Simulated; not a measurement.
# Co4Ta2Ga2, r2SCAN: a self-consistent calculation at fixed positions

Program: an electronic-structure code (development build), plane waves with its own PAW datasets. The cell is strained, with displaced atoms. It was generated, and needn't be a real material.

## Input

Lengths are in Å, energies in eV and positions fractional. Keys for the starting density, mixing and convergence are left out.

```yaml
crystal:
  lattice:
    - [-2.933486, 5.801761, 2.868085]
    - [2.993916, -0.114845, 3.158205]
    - [2.905481, 2.900084, -0.026411]
  atoms:
    - { symbol: Co, position: [0.108849, 0.350187, 0.25231] }
    - { symbol: Co, position: [0.608163, 0.83896, 0.306883] }
    - { symbol: Co, position: [0.390882, 0.128656, 0.744189] }
    - { symbol: Co, position: [0.881908, 0.625963, 0.748342] }
    - { symbol: Ta, position: [0.258549, 0.777529, 0.495321] }
    - { symbol: Ta, position: [0.760791, 0.259504, 0.501208] }
    - { symbol: Ga, position: [0.996252, 0.029776, 0.979588] }
    - { symbol: Ga, position: [0.487792, 0.497738, 0.973103] }
kpoints:
  mp_grid: { grid: [3, 5, 5], shift: [0.5, 0.5, 0.5] }
magnetization:
  spin_polarized: false
scf:
  occupations: { method: fermi_dirac, width: 0.1124 }
  lower_state_search: "off"
hamiltonian:
  pseudopotentials: { kind: paw }
  xc: r2scan
basis:
  ecutwfc: 500
```

## Result

- Free energy: -47996.2363 eV per cell, -5999.5295 eV per atom (its zero depends on the PAW datasets)
- Energy extrapolated to zero smearing: -47996.0811 eV per cell
- Valence electrons: 120
- k-points at the start of the run: 38
- Spin: not polarised

Electrons near each atom are the smooth valence density's integral over a sphere (radii in Å: Co 1.39, Ta 1.40, Ga 1.40). The spheres may overlap, only waves up to 11 Å⁻¹ are summed, and the values aren't ionic charges.

| Atom | Electrons |
|---|---|
| Co 1 | 17.16 |
| Co 2 | 17.10 |
| Co 3 | 17.10 |
| Co 4 | 17.04 |
| Ta 5 | 11.39 |
| Ta 6 | 11.41 |
| Ga 7 | 12.47 |
| Ga 8 | 12.52 |

Long-wave Fourier components of the smooth valence density, as the integral over the cell of the density times exp(-iG·r), in electrons:

| h k l | d, Å | Re | Im |
|---|---|---|---|
| 1 0 0 | 6.720 | -0.45 | -0.01 |
| 0 1 0 | 3.802 | -0.23 | -1.78 |
| 1 -1 0 | 3.578 | 4.80 | 1.75 |
| 1 0 1 | 3.569 | 2.49 | -4.73 |
| 0 1 1 | 3.553 | -3.18 | -4.90 |
| 0 0 1 | 3.440 | -1.44 | 3.58 |
| 1 1 1 | 3.401 | -0.28 | 4.34 |
| 2 0 0 | 3.360 | 13.9 | 4.01 |
| 1 1 0 | 3.093 | -18.5 | -8.42 |
| 1 -1 -1 | 2.933 | -19.0 | -0.08 |
| 2 0 1 | 2.925 | -19.5 | 5.47 |
| 2 -1 0 | 2.759 | -0.60 | 2.05 |
| 1 0 -1 | 2.724 | 4.56 | -1.47 |
| 2 1 1 | 2.692 | -0.90 | -0.52 |

This state isn't known to be the ground state. Spin polarisation was switched off, and a magnetic state may lie much lower.
